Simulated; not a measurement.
# Ba2Zn2Se2O2, a composed functional: a self-consistent calculation at fixed positions

Program: an electronic-structure code (development build), plane waves with its own PAW datasets. The cell is a known structure type with other elements put in, at an estimated volume. It was generated, and needn't be a real material.

## Input

Lengths are in Å, energies in eV and positions fractional. Keys for the starting density, mixing and convergence are left out.

```yaml
crystal:
  lattice:
    - [4.092444, 0.0, 0.0]
    - [2.046222, -6.63882, 0.0]
    - [0.0, 0.0, -6.319071]
  atoms:
    - { symbol: Ba, position: [0.39205, 0.2159, 0.75] }
    - { symbol: Ba, position: [0.60795, 0.7841, 0.25] }
    - { symbol: Zn, position: [0.09778, 0.80444, 0.75] }
    - { symbol: Zn, position: [0.90222, 0.19556, 0.25] }
    - { symbol: Se, position: [0.69394, 0.61212, 0.75] }
    - { symbol: Se, position: [0.30606, 0.38788, 0.25] }
    - { symbol: O, position: [0.0, 0.0, 0.0] }
    - { symbol: O, position: [0.0, 0.0, 0.5] }
kpoints:
  mp_grid: { grid: [5, 3, 3], shift: [0.0, 0.0, 0.5] }
magnetization:
  spin_polarized: false
scf:
  occupations: { method: fermi_dirac }
  lower_state_search: "off"
hamiltonian:
  pseudopotentials: { kind: paw }
  xc: { exchange: { rpw86: 0.59, slater: 0.41 }, correlation: pbesol }
basis:
  ecutwfc: 420
```

## Result

- Free energy: -30417.1266 eV per cell, -3802.1408 eV per atom (its zero depends on the PAW datasets)
- Energy extrapolated to zero smearing: -30417.1266 eV per cell
- Valence electrons: 88
- k-points at the start of the run: 16
- Spin: not polarised

Electrons near each atom are the smooth valence density's integral over a sphere (radii in Å: Ba 1.40, Zn 1.40, Se 1.40, O 0.95). The spheres may overlap, only waves up to 11 Å⁻¹ are summed, and the values aren't ionic charges.

| Atom | Electrons |
|---|---|
| Ba 1 | 7.31 |
| Ba 2 | 7.31 |
| Zn 3 | 11.51 |
| Zn 4 | 11.51 |
| Se 5 | 15.13 |
| Se 6 | 15.13 |
| O 7 | 5.57 |
| O 8 | 5.57 |

Long-wave Fourier components of the smooth valence density, as its integral over the cell times exp(-iG·r), in electrons:

| h k l | d, Å | Re | Im |
|---|---|---|---|
| 0 1 0 | 6.639 | -0.28 | 0.00 |
| 0 1 1 | 4.577 | -24.6 | 0.00 |
| 0 1 -1 | 4.577 | 24.6 | 0.00 |
| 1 0 0 | 3.911 | 9.24 | 0.00 |
| 1 1 0 | 3.911 | 9.24 | 0.00 |
| 1 0 1 | 3.325 | -6.60 | 0.00 |
| 1 0 -1 | 3.325 | 6.60 | 0.00 |
| 1 1 1 | 3.325 | 6.60 | 0.00 |
| 1 1 -1 | 3.325 | -6.60 | 0.00 |
| 0 2 0 | 3.319 | -7.72 | 0.00 |
| 0 0 2 | 3.159 | -37.7 | 0.00 |
| 1 2 0 | 3.005 | 26.7 | 0.00 |
| 1 -1 0 | 3.005 | 26.7 | 0.00 |
| 0 2 1 | 2.939 | 13.6 | 0.00 |

This state isn't known to be the ground state.
